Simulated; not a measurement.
# W, PBE: a self-consistent calculation at fixed positions

Program: an electronic-structure code (development build), plane waves with its own PAW datasets. The system is an isolated atom, molecule or cluster in a periodic box.

## Input

Lengths are in Å, energies in eV and positions fractional. Keys for the starting density, mixing and convergence are left out.

```yaml
crystal:
  lattice:
    - [10.433209, 0.0, 0.0]
    - [0.0, 10.825173, 0.0]
    - [0.0, 0.0, 10.657367]
  atoms:
    - { symbol: W, position: [0.5, 0.5, 0.5], spin: -1.79 }
kpoints:
  mp_grid: { grid: [1, 1, 1], shift: [0.0, 0.0, 0.0] }
magnetization:
  spin_polarized: true
scf:
  occupations: { method: methfessel_paxton, width: 0.0239 }
hamiltonian:
  pseudopotentials: { kind: paw }
  xc: pbe
basis:
  ecutwfc: 420
```

## Result

- Free energy: -10376.4307 eV per cell, -10376.4307 eV per atom (its zero depends on the PAW datasets)
- Valence electrons: 14
- Spin: collinear
- Total spin moment of the cell: about -6.0 μB

Electrons near each atom are the smooth valence density's integral over a sphere (radii in Å: W 1.40). The spheres may overlap, only waves up to 11 Å⁻¹ are summed, and the values aren't ionic charges. The spin moments are the program's own, from other spheres that don't overlap.

| Atom | Electrons | Spin moment, μB |
|---|---|---|
| W 1 | 12.05 | -6.00 |

Long-wave Fourier components of the smooth valence density, as its integral over the cell times exp(-iG·r), in electrons:

| h k l | d, Å | Re | Im |
|---|---|---|---|
| 0 1 0 | 10.825 | -13.2 | 0.00 |
| 0 0 1 | 10.657 | -13.2 | 0.00 |
| 1 0 0 | 10.433 | -13.1 | 0.00 |
| 0 1 1 | 7.595 | 12.5 | 0.00 |
| 0 1 -1 | 7.595 | 12.5 | 0.00 |
| 1 1 0 | 7.512 | 12.4 | 0.00 |
| 1 -1 0 | 7.512 | 12.4 | 0.00 |
| 1 0 1 | 7.455 | 12.4 | 0.00 |
| 1 0 -1 | 7.455 | 12.4 | 0.00 |
| 1 1 1 | 6.140 | -11.8 | 0.00 |
| 1 1 -1 | 6.140 | -11.8 | 0.00 |
| 1 -1 1 | 6.140 | -11.8 | 0.00 |
| 1 -1 -1 | 6.140 | -11.8 | 0.00 |
| 0 2 0 | 5.413 | 11.2 | 0.00 |

This state isn't known to be the ground state.
